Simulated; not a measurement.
# Pr2Sr2Mg4Tl2Li2, PBE: a self-consistent calculation at fixed positions

Program: an electronic-structure code (development build), plane waves with its own PAW datasets. The cell is a stack of two films. It was generated, and needn't be a real material.

## Input

Lengths are in Å, energies in eV and positions fractional. Keys for the starting density, mixing and convergence are left out.

```yaml
crystal:
  lattice:
    - [4.310956, -0.010655, -0.091986]
    - [-0.012637, 5.305768, 0.052071]
    - [-0.27629, 0.13187, 13.503015]
  atoms:
    - { symbol: Pr, position: [0.745388, 0.819689, 0.089739] }
    - { symbol: Pr, position: [0.804366, 0.369651, 0.331498] }
    - { symbol: Sr, position: [0.229591, 0.360676, 0.101074] }
    - { symbol: Sr, position: [0.275505, 0.866658, 0.277031] }
    - { symbol: Mg, position: [0.207332, 0.182156, 0.515458] }
    - { symbol: Mg, position: [0.711499, 0.559406, 0.771757] }
    - { symbol: Mg, position: [0.676425, 0.661138, 0.501771] }
    - { symbol: Mg, position: [0.140709, 0.126441, 0.764339] }
    - { symbol: Tl, position: [0.717994, 0.104922, 0.629586] }
    - { symbol: Tl, position: [0.1331, 0.612462, 0.893092] }
    - { symbol: Li, position: [0.157613, 0.617981, 0.614849] }
    - { symbol: Li, position: [0.652072, 0.105928, 0.88531] }
kpoints:
  mp_grid: { grid: [4, 4, 2], shift: [0.5, 0.5, 0.0] }
magnetization:
  spin_polarized: false
scf:
  occupations: { method: fermi_dirac }
  lower_state_search: "off"
hamiltonian:
  pseudopotentials: { kind: paw }
  xc: pbe
basis:
  ecutwfc: 420
```

## Result

- Free energy: -51945.2081 eV per cell, -4328.7673 eV per atom (its zero depends on the PAW datasets)
- Energy extrapolated to zero smearing: -51944.6160 eV per cell
- Valence electrons: 118
- k-points at the start of the run: 16
- Spin: not polarised

Electrons near each atom are the smooth valence density's integral over a sphere (radii in Å: Pr 1.40, Sr 1.40, Mg 1.40, Tl 1.40, Li 1.40). The spheres may overlap, only waves up to 11 Å⁻¹ are summed, and the values aren't ionic charges.

| Atom | Electrons |
|---|---|
| Pr 1 | 10.50 |
| Pr 2 | 10.48 |
| Sr 3 | 8.18 |
| Sr 4 | 8.19 |
| Mg 5 | 9.04 |
| Mg 6 | 9.05 |
| Mg 7 | 8.95 |
| Mg 8 | 9.02 |
| Tl 9 | 11.53 |
| Tl 10 | 11.45 |
| Li 11 | 2.66 |
| Li 12 | 2.60 |

Long-wave Fourier components of the smooth valence density, as its integral over the cell times exp(-iG·r), in electrons:

| h k l | d, Å | Re | Im |
|---|---|---|---|
| 0 0 1 | 13.492 | -5.61 | 8.74 |
| 0 0 2 | 6.746 | -3.45 | -3.82 |
| 0 1 0 | 5.305 | -4.92 | -1.53 |
| 0 1 1 | 4.970 | -1.89 | 13.4 |
| 0 1 -1 | 4.905 | -11.1 | 11.5 |
| 0 0 3 | 4.497 | -10.0 | -2.97 |
| 1 0 0 | 4.308 | 8.52 | 6.43 |
| 0 1 2 | 4.210 | -6.55 | -10.5 |
| 1 0 -1 | 4.154 | 7.25 | -12.8 |
| 0 1 -2 | 4.131 | 2.05 | 19.2 |
| 1 0 1 | 4.055 | 3.07 | -4.42 |
| 1 0 -2 | 3.702 | -9.27 | -6.74 |
| 1 0 2 | 3.564 | 2.33 | 5.37 |
| 0 1 3 | 3.464 | 2.52 | -2.10 |

This state isn't known to be the ground state.
